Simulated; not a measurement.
# O8Ag2La2Ti2, r2SCAN: a self-consistent calculation at fixed positions

Program: an electronic-structure code (development build), plane waves with its own PAW datasets. The cell matches entry 1509434 of the Crystallography Open Database, at 1.014 times its volume per atom.

## Input

Lengths are in Å, energies in eV and positions fractional. Keys for the starting density, mixing and convergence are left out.

```yaml
crystal:
  lattice:
    - [3.76463387, 0.0, 0.0]
    - [0.0, 3.76463387, 0.0]
    - [0.0, 0.0, 13.33726434]
  atoms:
    - { symbol: O, position: [0.0, 0.0, 0.241] }
    - { symbol: O, position: [0.5, 0.5, 0.241] }
    - { symbol: O, position: [0.5, 0.5, 0.759] }
    - { symbol: O, position: [0.0, 0.0, 0.759] }
    - { symbol: Ag, position: [0.0, 0.5, 0.5806] }
    - { symbol: Ag, position: [0.5, 0.0, 0.4194] }
    - { symbol: La, position: [0.0, 0.5, 0.8908] }
    - { symbol: La, position: [0.5, 0.0, 0.1092] }
    - { symbol: Ti, position: [0.0, 0.5, 0.276] }
    - { symbol: Ti, position: [0.5, 0.0, 0.724] }
    - { symbol: O, position: [0.0, 0.5, 0.077] }
    - { symbol: O, position: [0.5, 0.0, 0.923] }
    - { symbol: O, position: [0.0, 0.5, 0.404] }
    - { symbol: O, position: [0.5, 0.0, 0.596] }
kpoints:
  mp_grid: { grid: [5, 5, 2], shift: [0.5, 0.5, 0.5] }
magnetization:
  spin_polarized: false
scf:
  occupations: { method: fermi_dirac }
  lower_state_search: "off"
hamiltonian:
  pseudopotentials: { kind: paw }
  xc: r2scan
basis:
  ecutwfc: 500
```

## Result

- Free energy: -37312.9587 eV per cell, -2665.2113 eV per atom (its zero depends on the PAW datasets)
- Energy extrapolated to zero smearing: -37312.9587 eV per cell
- Valence electrons: 132
- k-points at the start of the run: 6
- Spin: not polarised

Electrons near each atom are the smooth valence density's integral over a sphere (radii in Å: O 0.95, Ag 1.40, La 1.40, Ti 1.40). The spheres may overlap, only waves up to 11 Å⁻¹ are summed, and the values aren't ionic charges.

| Atom | Electrons |
|---|---|
| O 1 | 5.80 |
| O 2 | 5.80 |
| O 3 | 5.80 |
| O 4 | 5.80 |
| Ag 5 | 17.80 |
| Ag 6 | 17.80 |
| La 7 | 8.15 |
| La 8 | 8.15 |
| Ti 9 | 12.41 |
| Ti 10 | 12.41 |
| O 11 | 5.65 |
| O 12 | 5.65 |
| O 13 | 5.71 |
| O 14 | 5.71 |

Long-wave Fourier components of the smooth valence density, as its integral over the cell times exp(-iG·r), in electrons:

| h k l | d, Å | Re | Im |
|---|---|---|---|
| 0 0 1 | 13.337 | -18.1 | 0.00 |
| 0 0 2 | 6.669 | -10.4 | 0.00 |
| 0 0 3 | 4.446 | 0.99 | 0.00 |
| 0 1 1 | 3.623 | 0.00 | 5.92 |
| 0 1 -1 | 3.623 | 0.00 | -5.92 |
| 1 0 1 | 3.623 | 0.00 | -5.92 |
| 1 0 -1 | 3.623 | 0.00 | 5.92 |
| 0 0 4 | 3.334 | -0.21 | 0.00 |
| 0 1 2 | 3.278 | 0.00 | 7.92 |
| 0 1 -2 | 3.278 | 0.00 | -7.92 |
| 1 0 2 | 3.278 | 0.00 | -7.92 |
| 1 0 -2 | 3.278 | 0.00 | 7.92 |
| 0 1 3 | 2.873 | 0.00 | -26.0 |
| 0 1 -3 | 2.873 | 0.00 | 26.0 |

This state isn't known to be the ground state.
